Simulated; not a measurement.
# Ge2ReP4, a composed functional: a self-consistent calculation at fixed positions

Program: an electronic-structure code (development build), plane waves with its own PAW datasets. The cell is a known structure type with other elements put in, then strained and with its atoms displaced. It was generated, and needn't be a real material.

## Input

Lengths are in Å, energies in eV and positions fractional. Keys for the starting density, mixing and convergence are left out.

```yaml
crystal:
  lattice:
    - [4.910579, 0.009555, -0.029704]
    - [-2.447014, 4.290384, 0.054104]
    - [-2.493198, 1.488996, 6.816989]
  atoms:
    - { symbol: Ge, position: [0.393058, 0.594931, 0.224114] }
    - { symbol: Ge, position: [0.258905, 0.727394, 0.808925] }
    - { symbol: Re, position: [0.140527, 0.874089, 0.384984] }
    - { symbol: P, position: [0.839607, 0.195282, 0.493291] }
    - { symbol: P, position: [0.69053, 0.267843, 0.116055] }
    - { symbol: P, position: [0.983778, 0.993974, 0.967343] }
    - { symbol: P, position: [0.533664, 0.463259, 0.642282] }
kpoints:
  mp_grid: { grid: [4, 4, 3], shift: [0.5, 0.0, 0.5] }
magnetization:
  spin_polarized: false
scf:
  occupations: { method: gaussian, width: 0.0372 }
  lower_state_search: "off"
hamiltonian:
  pseudopotentials: { kind: paw }
  xc: { exchange: pbe, correlation: lda }
basis:
  ecutwfc: 420
```

## Result

- Free energy: -22694.0717 eV per cell, -3242.0102 eV per atom (its zero depends on the PAW datasets)
- Energy extrapolated to zero smearing: -22694.0686 eV per cell
- Valence electrons: 63
- k-points at the start of the run: 24
- Spin: not polarised

Electrons near each atom are the smooth valence density's integral over a sphere (radii in Å: Ge 1.40, Re 1.40, P 1.39). The spheres may overlap, only waves up to 11 Å⁻¹ are summed, and the values aren't ionic charges.

| Atom | Electrons |
|---|---|
| Ge 1 | 12.64 |
| Ge 2 | 12.54 |
| Re 3 | 13.15 |
| P 4 | 4.14 |
| P 5 | 4.06 |
| P 6 | 4.07 |
| P 7 | 4.01 |

Long-wave Fourier components of the smooth valence density, as its integral over the cell times exp(-iG·r), in electrons:

| h k l | d, Å | Re | Im |
|---|---|---|---|
| 0 0 1 | 6.788 | -2.78 | -8.27 |
| 0 1 0 | 4.187 | -2.56 | 18.9 |
| 1 -1 -1 | 4.182 | -3.05 | 16.6 |
| 1 0 0 | 4.178 | -2.01 | -20.4 |
| 0 1 1 | 3.983 | -4.89 | 1.79 |
| 1 0 -1 | 3.940 | -3.83 | -2.22 |
| 1 -1 0 | 3.899 | -7.40 | 2.27 |
| 0 0 2 | 3.394 | -12.1 | 9.55 |
| 1 -1 -2 | 3.297 | -4.21 | -2.02 |
| 1 0 1 | 3.269 | -4.52 | 2.95 |
| 0 1 -1 | 3.253 | -3.56 | -1.23 |
| 0 1 2 | 2.983 | -0.65 | -3.20 |
| 1 0 -2 | 2.949 | -1.55 | 3.51 |
| 1 -1 1 | 2.914 | 0.42 | -1.62 |

This state isn't known to be the ground state.
